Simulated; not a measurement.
# Fe5Dy, PBE: a self-consistent calculation at fixed positions

Program: an electronic-structure code (development build), plane waves with its own PAW datasets. The cell is strained, with displaced atoms. It was generated, and needn't be a real material.

## Input

Lengths are in Å, energies in eV and positions fractional. Keys for the starting density, mixing and convergence are left out.

```yaml
crystal:
  lattice:
    - [2.411207, 4.199552, -0.01324]
    - [-2.431299, 4.211152, -0.020185]
    - [0.005811, -0.016147, 4.099839]
  atoms:
    - { symbol: Fe, position: [0.334275, 0.325133, 0.998761], spin: 4.0 }
    - { symbol: Fe, position: [0.6667, 0.657532, 0.001658], spin: -4.0 }
    - { symbol: Fe, position: [0.495601, 0.510176, 0.504813], spin: 4.0 }
    - { symbol: Fe, position: [0.51137, 0.989216, 0.510804], spin: -4.0 }
    - { symbol: Fe, position: [0.010739, 0.484972, 0.504488], spin: 4.0 }
    - { symbol: Dy, position: [0.998323, 0.010087, 0.023085], spin: -5.0 }
kpoints:
  mp_grid: { grid: [4, 4, 5], shift: [0.5, 0.5, 0.0] }
magnetization:
  spin_polarized: true
scf:
  occupations: { method: fermi_dirac }
hamiltonian:
  pseudopotentials: { kind: paw }
  xc: pbe
basis:
  ecutwfc: 420
```

## Result

- Free energy: -33007.7481 eV per cell, -5501.2914 eV per atom (its zero depends on the PAW datasets)
- Energy extrapolated to zero smearing: -33007.5800 eV per cell
- Valence electrons: 100
- k-points at the start of the run: 40
- Spin: collinear
- Total spin moment of the cell: about -14.1 μB

Electrons near each atom are the smooth valence density's integral over a sphere (radii in Å: Fe 1.40, Dy 1.40). The spheres may overlap, only waves up to 11 Å⁻¹ are summed, and the values aren't ionic charges. The spin moments are the program's own, from other spheres that don't overlap.

| Atom | Electrons | Spin moment, μB |
|---|---|---|
| Fe 1 | 15.96 | -2.08 |
| Fe 2 | 15.97 | -2.08 |
| Fe 3 | 16.03 | -1.79 |
| Fe 4 | 16.03 | -1.89 |
| Fe 5 | 16.04 | -1.88 |
| Dy 6 | 17.95 | -4.71 |

Long-wave Fourier components of the smooth valence density, as its integral over the cell times exp(-iG·r), in electrons:

| h k l | d, Å | Re | Im |
|---|---|---|---|
| 0 1 0 | 4.205 | -11.4 | -1.21 |
| 1 1 0 | 4.205 | -11.2 | -2.30 |
| 1 0 0 | 4.188 | -11.4 | -0.12 |
| 0 0 1 | 4.100 | 1.84 | -0.56 |
| 1 1 -1 | 2.947 | 12.6 | 1.98 |
| 0 1 -1 | 2.945 | 12.1 | -0.17 |
| 1 0 -1 | 2.932 | 11.9 | 3.00 |
| 1 0 1 | 2.927 | 12.3 | -2.12 |
| 0 1 1 | 2.926 | 12.1 | -3.47 |
| 1 1 1 | 2.924 | 12.0 | -3.06 |
| 1 2 0 | 2.431 | 20.2 | 2.43 |
| 1 -1 0 | 2.421 | 20.5 | 3.50 |
| 2 1 0 | 2.421 | 20.3 | 0.29 |
| 0 2 0 | 2.103 | 26.3 | -0.36 |

This state isn't known to be the ground state. An open f shell has many self-consistent states, and a run often ends in a higher one.
